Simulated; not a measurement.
# Mg2Ag2O6B2, r2SCAN with spin-orbit coupling: a self-consistent calculation at fixed positions

Program: an electronic-structure code (development build), plane waves with its own PAW datasets. The cell is a known structure type with other elements put in, at an estimated volume. It was generated, and needn't be a real material.

## Input

Lengths are in Å, energies in eV and positions fractional. Keys for the starting density, mixing and convergence are left out.

```yaml
crystal:
  lattice:
    - [5.030204, 0.0, 0.0]
    - [2.515102, -4.415328, 0.0]
    - [0.934269, 0.0, -5.467888]
  atoms:
    - { symbol: Mg, position: [0.0, 0.0, 0.0] }
    - { symbol: Mg, position: [0.0, 0.0, 0.5] }
    - { symbol: Ag, position: [0.336, 0.328, 0.75] }
    - { symbol: Ag, position: [0.664, 0.672, 0.25] }
    - { symbol: O, position: [0.81533, 0.82252, 0.79396] }
    - { symbol: O, position: [0.36215, 0.82252, 0.70604] }
    - { symbol: O, position: [0.18467, 0.17748, 0.20604] }
    - { symbol: O, position: [0.63785, 0.17748, 0.29396] }
    - { symbol: O, position: [0.8206, 0.3588, 0.75] }
    - { symbol: O, position: [0.1794, 0.6412, 0.25] }
    - { symbol: B, position: [0.6698, 0.6604, 0.75] }
    - { symbol: B, position: [0.3302, 0.3396, 0.25] }
kpoints:
  mp_grid: { grid: [4, 4, 4], shift: [0.0, 0.5, 0.5] }
magnetization:
  noncollinear: true
  spin_orbit: true
scf:
  occupations: { method: fermi_dirac }
hamiltonian:
  pseudopotentials: { kind: paw_fr }
  xc: r2scan
basis:
  ecutwfc: 500
```

## Result

- Free energy: -22778.8811 eV per cell, -1898.2401 eV per atom (its zero depends on the PAW datasets)
- Energy extrapolated to zero smearing: -22778.8811 eV per cell
- Valence electrons: 100
- k-points at the start of the run: 20
- Spin: spinor wavefunctions, with every site's spin moment under 0.01 μB

Electrons near each atom are the smooth valence density's integral over a sphere (radii in Å: Mg 1.40, Ag 1.40, O 0.95, B 1.15). The spheres may overlap, only waves up to 11 Å⁻¹ are summed, and the values aren't ionic charges.

| Atom | Electrons |
|---|---|
| Mg 1 | 9.58 |
| Mg 2 | 9.58 |
| Ag 3 | 17.93 |
| Ag 4 | 17.93 |
| O 5 | 5.91 |
| O 6 | 5.91 |
| O 7 | 5.91 |
| O 8 | 5.91 |
| O 9 | 5.97 |
| O 10 | 5.97 |
| B 11 | 5.35 |
| B 12 | 5.35 |

Long-wave Fourier components of the smooth valence density, as its integral over the cell times exp(-iG·r), in electrons:

| h k l | d, Å | Re | Im |
|---|---|---|---|
| 0 1 0 | 4.415 | 2.43 | 0.00 |
| 1 0 0 | 4.323 | 0.55 | 0.00 |
| 1 1 0 | 4.323 | 0.55 | 0.00 |
| 1 0 1 | 3.663 | 14.2 | 0.00 |
| 1 1 1 | 3.663 | -14.2 | 0.00 |
| 0 1 1 | 3.435 | 12.7 | 0.00 |
| 0 1 -1 | 3.435 | -12.7 | 0.00 |
| 1 0 -1 | 3.172 | -7.81 | 0.00 |
| 1 1 -1 | 3.172 | 7.81 | 0.00 |
| 0 0 2 | 2.734 | -35.3 | 0.00 |
| 1 2 0 | 2.531 | 29.2 | 0.00 |
| 1 -1 0 | 2.531 | 29.2 | 0.00 |
| 1 0 2 | 2.481 | 16.3 | 0.00 |
| 1 1 2 | 2.481 | 16.3 | 0.00 |

This state isn't known to be the ground state.
